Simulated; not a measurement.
# Sr4Nb4In2, PBE: a self-consistent calculation at fixed positions

Program: an electronic-structure code (development build), plane waves with its own PAW datasets. The cell is a known structure type with other elements put in, at an estimated volume. It was generated, and needn't be a real material.

## Input

Lengths are in Å, energies in eV and positions fractional. Keys for the starting density, mixing and convergence are left out.

```yaml
crystal:
  lattice:
    - [0.0, 6.183332, 0.0]
    - [5.372378, -3.091666, 0.0]
    - [2.012641, 0.0, -8.268728]
  atoms:
    - { symbol: Sr, position: [0.49104, 0.70288, 0.64786] }
    - { symbol: Sr, position: [0.78816, 0.29712, 0.85214] }
    - { symbol: Sr, position: [0.50896, 0.29712, 0.35214] }
    - { symbol: Sr, position: [0.21184, 0.70288, 0.14786] }
    - { symbol: Nb, position: [0.2688, 0.26626, 0.99699] }
    - { symbol: Nb, position: [0.00254, 0.73374, 0.50301] }
    - { symbol: Nb, position: [0.7312, 0.73374, 0.00301] }
    - { symbol: Nb, position: [0.99746, 0.26626, 0.49699] }
    - { symbol: In, position: [0.1345, 0.0, 0.75] }
    - { symbol: In, position: [0.8655, 0.0, 0.25] }
kpoints:
  mp_grid: { grid: [4, 4, 2], shift: [0.0, 0.0, 0.5] }
magnetization:
  spin_polarized: false
scf:
  occupations: { method: fermi_dirac }
  lower_state_search: "off"
hamiltonian:
  pseudopotentials: { kind: paw }
  xc: pbe
basis:
  ecutwfc: 420
```

## Result

- Free energy: -43574.4331 eV per cell, -4357.4433 eV per atom (its zero depends on the PAW datasets)
- Energy extrapolated to zero smearing: -43574.1497 eV per cell
- Valence electrons: 118
- k-points at the start of the run: 10
- Spin: not polarised

Electrons near each atom are the smooth valence density's integral over a sphere (radii in Å: Sr 1.40, Nb 1.40, In 1.40). The spheres may overlap, only waves up to 11 Å⁻¹ are summed, and the values aren't ionic charges.

| Atom | Electrons |
|---|---|
| Sr 1 | 8.14 |
| Sr 2 | 8.14 |
| Sr 3 | 8.14 |
| Sr 4 | 8.14 |
| Nb 5 | 11.27 |
| Nb 6 | 11.27 |
| Nb 7 | 11.27 |
| Nb 8 | 11.27 |
| In 9 | 11.69 |
| In 10 | 11.69 |

Long-wave Fourier components of the smooth valence density, as its integral over the cell times exp(-iG·r), in electrons:

| h k l | d, Å | Re | Im |
|---|---|---|---|
| 1 0 0 | 5.320 | 21.1 | 0.00 |
| 1 -1 0 | 5.320 | 21.1 | 0.00 |
| 0 1 0 | 5.220 | 8.37 | 0.00 |
| 1 0 1 | 4.742 | -6.20 | 0.00 |
| 1 -1 -1 | 4.742 | 6.20 | 0.00 |
| 1 0 -1 | 4.247 | -16.4 | 0.00 |
| 1 -1 1 | 4.247 | 16.4 | 0.00 |
| 0 0 2 | 4.134 | 9.89 | 0.00 |
| 0 1 2 | 3.694 | 3.02 | 0.00 |
| 1 0 2 | 3.474 | -5.23 | 0.00 |
| 1 -1 -2 | 3.474 | -5.23 | 0.00 |
| 2 -1 0 | 3.092 | -9.07 | 0.00 |
| 1 0 -2 | 3.089 | 12.9 | 0.00 |
| 1 -1 2 | 3.089 | 12.9 | 0.00 |

This state isn't known to be the ground state.
